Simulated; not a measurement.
# Ca4Se4, a composed functional: a self-consistent calculation at fixed positions

Program: an electronic-structure code (development build), plane waves with its own PAW datasets. The cell is strained, with displaced atoms. It was generated, and needn't be a real material.

## Input

Lengths are in Å, energies in eV and positions fractional. Keys for the starting density, mixing and convergence are left out.

```yaml
crystal:
  lattice:
    - [-3.005498, 5.96871, 2.991419]
    - [2.992723, -2.994668, 5.99069]
    - [2.987713, 2.978302, -0.005678]
  atoms:
    - { symbol: Ca, position: [0.999233, 0.994707, 0.010875] }
    - { symbol: Ca, position: [0.018418, 0.500457, 0.440965] }
    - { symbol: Ca, position: [0.501808, 0.73755, 0.745074] }
    - { symbol: Ca, position: [0.469211, 0.243148, 0.193326] }
    - { symbol: Se, position: [0.264494, 0.385954, 0.865235] }
    - { symbol: Se, position: [0.286443, 0.881892, 0.313122] }
    - { symbol: Se, position: [0.801103, 0.161852, 0.611033] }
    - { symbol: Se, position: [0.778357, 0.640477, 0.080194] }
kpoints:
  mp_grid: { grid: [3, 3, 5], shift: [0.5, 0.0, 0.0] }
magnetization:
  spin_polarized: false
scf:
  occupations: { method: fermi_dirac, width: 0.024 }
  lower_state_search: "off"
hamiltonian:
  pseudopotentials: { kind: paw }
  xc:
    exchange: { pbe: { weight: 1.0, kappa: 0.666, mu: 0.2397 } }
    correlation: pbe
basis:
  ecutwfc: 420
```

## Result

- Free energy: -29202.4372 eV per cell, -3650.3046 eV per atom (its zero depends on the PAW datasets)
- Energy extrapolated to zero smearing: -29202.4372 eV per cell
- Valence electrons: 104
- k-points at the start of the run: 23
- Spin: not polarised

Electrons near each atom are the smooth valence density's integral over a sphere (radii in Å: Ca 1.40, Se 1.40). The spheres may overlap, only waves up to 11 Å⁻¹ are summed, and the values aren't ionic charges.

| Atom | Electrons |
|---|---|
| Ca 1 | 8.43 |
| Ca 2 | 8.50 |
| Ca 3 | 8.43 |
| Ca 4 | 8.49 |
| Se 5 | 15.21 |
| Se 6 | 15.17 |
| Se 7 | 15.12 |
| Se 8 | 15.13 |

Long-wave Fourier components of the smooth valence density, as its integral over the cell times exp(-iG·r), in electrons:

| h k l | d, Å | Re | Im |
|---|---|---|---|
| 0 1 0 | 7.224 | -2.19 | -0.59 |
| 1 0 0 | 6.913 | 2.74 | -2.96 |
| 1 -1 0 | 5.494 | 0.56 | 2.63 |
| 1 1 0 | 4.611 | -1.11 | -3.36 |
| 0 0 1 | 4.040 | 7.65 | -2.75 |
| 1 0 1 | 4.030 | -7.77 | -1.81 |
| 0 2 0 | 3.612 | -5.00 | 0.21 |
| 0 1 1 | 3.603 | 3.69 | -0.73 |
| 1 -1 1 | 3.600 | 0.08 | -1.71 |
| 1 -2 0 | 3.457 | -22.8 | -2.21 |
| 2 0 0 | 3.457 | -18.9 | 19.7 |
| 0 1 -1 | 3.454 | -20.9 | 11.5 |
| 1 1 1 | 3.445 | -22.7 | 10.6 |
| 2 -1 0 | 3.353 | -0.28 | 4.30 |

This state isn't known to be the ground state.
